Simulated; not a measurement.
# Tl6Pr2, PBE: a self-consistent calculation at fixed positions

Program: an electronic-structure code (development build), plane waves with its own PAW datasets. The cell is strained, with displaced atoms. It was generated, and needn't be a real material.

## Input

Lengths are in Å, energies in eV and positions fractional. Keys for the starting density, mixing and convergence are left out.

```yaml
crystal:
  lattice:
    - [9.594444, 0.062371, 0.01226]
    - [0.031185, 4.791356, 0.000536]
    - [0.00613, 0.000536, 4.751998]
  atoms:
    - { symbol: Tl, position: [0.998318, 0.500442, 0.51249] }
    - { symbol: Tl, position: [0.502862, 0.516731, 0.508315] }
    - { symbol: Tl, position: [0.251924, 0.000967, 0.491525] }
    - { symbol: Tl, position: [0.746676, 0.022414, 0.494243] }
    - { symbol: Tl, position: [0.242086, 0.489089, 0.955477] }
    - { symbol: Tl, position: [0.75279, 0.501015, 0.013038] }
    - { symbol: Pr, position: [0.994831, 0.000549, 0.028359] }
    - { symbol: Pr, position: [0.501135, 0.9897, 0.001976] }
kpoints:
  mp_grid: { grid: [2, 4, 4], shift: [0.0, 0.0, 0.5] }
magnetization:
  spin_polarized: true
scf:
  occupations: { method: cold, width: 0.0874 }
hamiltonian:
  pseudopotentials: { kind: paw }
  xc: pbe
basis:
  ecutwfc: 420
```

## Result

- Free energy: -82536.1595 eV per cell, -10317.0199 eV per atom (its zero depends on the PAW datasets)
- Energy extrapolated to zero smearing: -82536.1662 eV per cell
- Valence electrons: 104
- k-points at the start of the run: 16
- Spin: collinear
- Total spin moment of the cell: about 4.7 μB

Electrons near each atom are the smooth valence density's integral over a sphere (radii in Å: Tl 1.40, Pr 1.40). The spheres may overlap, only waves up to 11 Å⁻¹ are summed, and the values aren't ionic charges. The spin moments are the program's own, from other spheres that don't overlap.

| Atom | Electrons | Spin moment, μB |
|---|---|---|
| Tl 1 | 11.34 | 0.00 |
| Tl 2 | 11.34 | 0.00 |
| Tl 3 | 11.33 | 0.00 |
| Tl 4 | 11.34 | 0.00 |
| Tl 5 | 11.33 | 0.00 |
| Tl 6 | 11.34 | 0.01 |
| Pr 7 | 10.45 | 2.23 |
| Pr 8 | 10.45 | 2.24 |

Long-wave Fourier components of the smooth valence density, as its integral over the cell times exp(-iG·r), in electrons:

| h k l | d, Å | Re | Im |
|---|---|---|---|
| 1 0 0 | 9.594 | 0.41 | 0.83 |
| 2 0 0 | 4.797 | -1.76 | -0.50 |
| 0 1 0 | 4.791 | -1.84 | -0.44 |
| 0 0 1 | 4.752 | -2.31 | 0.61 |
| 1 1 0 | 4.309 | -0.44 | -1.59 |
| 1 -1 0 | 4.264 | -1.48 | 1.47 |
| 1 0 1 | 4.263 | 3.96 | -0.61 |
| 1 0 -1 | 4.254 | -2.38 | 1.40 |
| 2 1 0 | 3.412 | -2.59 | 3.70 |
| 2 0 1 | 3.380 | -2.02 | -0.92 |
| 0 1 1 | 3.374 | -2.30 | -4.20 |
| 0 1 -1 | 3.374 | -2.43 | 4.68 |
| 2 0 -1 | 3.372 | -2.66 | 1.12 |
| 2 -1 0 | 3.368 | -2.51 | -2.05 |

This state isn't known to be the ground state. An open f shell has many self-consistent states, and a run often ends in a higher one.
